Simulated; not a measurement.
# Si2Cu2Pr2, a composed functional: a self-consistent calculation at fixed positions

Program: an electronic-structure code (development build), plane waves with its own PAW datasets. The cell is strained, with displaced atoms. It was generated, and needn't be a real material.

## Input

Lengths are in Å, energies in eV and positions fractional. Keys for the starting density, mixing and convergence are left out.

```yaml
crystal:
  lattice:
    - [4.350455, 0.124884, 0.107932]
    - [-2.067074, 3.687725, -0.081929]
    - [0.202162, -0.060478, 8.087314]
  atoms:
    - { symbol: Si, position: [0.315095, 0.659521, 0.753708] }
    - { symbol: Si, position: [0.679139, 0.333319, 0.236485] }
    - { symbol: Cu, position: [0.362511, 0.672012, 0.248823] }
    - { symbol: Cu, position: [0.666853, 0.336412, 0.751767] }
    - { symbol: Pr, position: [0.006999, 0.993078, 0.010311] }
    - { symbol: Pr, position: [0.007397, 0.010786, 0.498395] }
kpoints:
  mp_grid: { grid: [5, 5, 3], shift: [0.0, 0.0, 0.0] }
magnetization:
  spin_polarized: false
scf:
  occupations: { method: fermi_dirac }
  lower_state_search: "off"
hamiltonian:
  pseudopotentials: { kind: paw }
  xc:
    exchange: { pbe: { weight: 1.0, kappa: 0.624, mu: 0.2035 } }
    correlation: { pbe: { weight: 1.0, beta: 0.0779 } }
basis:
  ecutwfc: 420
```

## Result

- Free energy: -28306.9430 eV per cell, -4717.8238 eV per atom (its zero depends on the PAW datasets)
- Energy extrapolated to zero smearing: -28306.4549 eV per cell
- Valence electrons: 72
- k-points at the start of the run: 38
- Spin: not polarised

Electrons near each atom are the smooth valence density's integral over a sphere (radii in Å: Si 1.40, Cu 1.40, Pr 1.40). The spheres may overlap, only waves up to 11 Å⁻¹ are summed, and the values aren't ionic charges.

| Atom | Electrons |
|---|---|
| Si 1 | 3.27 |
| Si 2 | 3.32 |
| Cu 3 | 18.58 |
| Cu 4 | 18.53 |
| Pr 5 | 10.37 |
| Pr 6 | 10.35 |

Long-wave Fourier components of the smooth valence density, as the integral over the cell of the density times exp(-iG·r), in electrons:

| h k l | d, Å | Re | Im |
|---|---|---|---|
| 0 0 1 | 8.079 | 0.70 | -0.83 |
| 0 0 2 | 4.040 | -20.9 | -1.02 |
| 1 0 0 | 3.854 | -5.04 | 1.00 |
| 0 1 0 | 3.745 | -3.05 | 0.19 |
| 1 -1 0 | 3.665 | -1.17 | 0.42 |
| 1 0 1 | 3.528 | -22.6 | 2.07 |
| 1 0 -1 | 3.431 | 22.0 | -1.70 |
| 0 1 -1 | 3.420 | -24.4 | 1.87 |
| 1 -1 1 | 3.403 | 24.9 | -3.15 |
| 0 1 1 | 3.376 | 23.9 | -0.67 |
| 1 -1 -1 | 3.275 | -25.3 | 1.47 |
| 1 0 2 | 2.840 | 26.9 | -2.48 |
| 1 -1 2 | 2.786 | 22.9 | -1.67 |
| 0 1 -2 | 2.770 | 24.1 | 0.06 |

This state isn't known to be the ground state. Spin polarisation was switched off, and a magnetic state may lie much lower.
